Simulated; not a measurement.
# LuS, PBE: a self-consistent calculation at fixed positions

Program: an electronic-structure code (development build), plane waves with its own PAW datasets. The cell is a known structure type with other elements put in, then strained and with its atoms displaced. It was generated, and needn't be a real material.

## Input

Lengths are in Å, energies in eV and positions fractional. Keys for the starting density, mixing and convergence are left out.

```yaml
crystal:
  lattice:
    - [-0.025365, 2.599783, 2.53309]
    - [2.745028, -0.067105, 2.57483]
    - [2.707614, 2.604109, -0.029691]
  atoms:
    - { symbol: Lu, position: [0.992239, 0.9975, 0.014859] }
    - { symbol: S, position: [0.490155, 0.514917, 0.494272] }
kpoints:
  mp_grid: { grid: [6, 6, 6], shift: [0.0, 0.0, 0.5] }
magnetization:
  spin_polarized: false
scf:
  occupations: { method: fermi_dirac }
  lower_state_search: "off"
hamiltonian:
  pseudopotentials: { kind: paw }
  xc: pbe
basis:
  ecutwfc: 420
```

## Result

- Free energy: -15638.0033 eV per cell, -7819.0016 eV per atom (its zero depends on the PAW datasets)
- Energy extrapolated to zero smearing: -15637.9921 eV per cell
- Valence electrons: 31
- k-points at the start of the run: 108
- Spin: not polarised

Electrons near each atom are the smooth valence density's integral over a sphere (radii in Å: Lu 1.40, S 1.32). The spheres may overlap, only waves up to 11 Å⁻¹ are summed, and the values aren't ionic charges.

| Atom | Electrons |
|---|---|
| Lu 1 | 23.12 |
| S 2 | 5.65 |

Long-wave Fourier components of the smooth valence density, as the integral over the cell of the density times exp(-iG·r), in electrons:

| h k l | d, Å | Re | Im |
|---|---|---|---|
| 0 1 0 | 3.111 | 14.8 | 0.55 |
| 0 0 1 | 3.055 | 14.6 | -1.73 |
| 1 0 0 | 3.043 | 14.6 | 0.68 |
| 1 1 1 | 3.007 | 14.6 | -0.51 |
| 0 1 1 | 2.738 | 18.5 | -1.39 |
| 1 0 1 | 2.634 | 17.8 | -0.51 |
| 1 1 0 | 2.568 | 17.4 | 0.94 |
| 1 -1 0 | 1.921 | 12.7 | 0.51 |
| 1 2 1 | 1.877 | 12.3 | -0.21 |
| 1 1 2 | 1.877 | 12.2 | -1.40 |
| 1 0 -1 | 1.869 | 12.1 | 1.66 |
| 0 1 -1 | 1.865 | 12.1 | 1.18 |
| 2 1 1 | 1.814 | 11.7 | 0.25 |
| 0 2 1 | 1.652 | 9.78 | -0.58 |

This state isn't known to be the ground state.
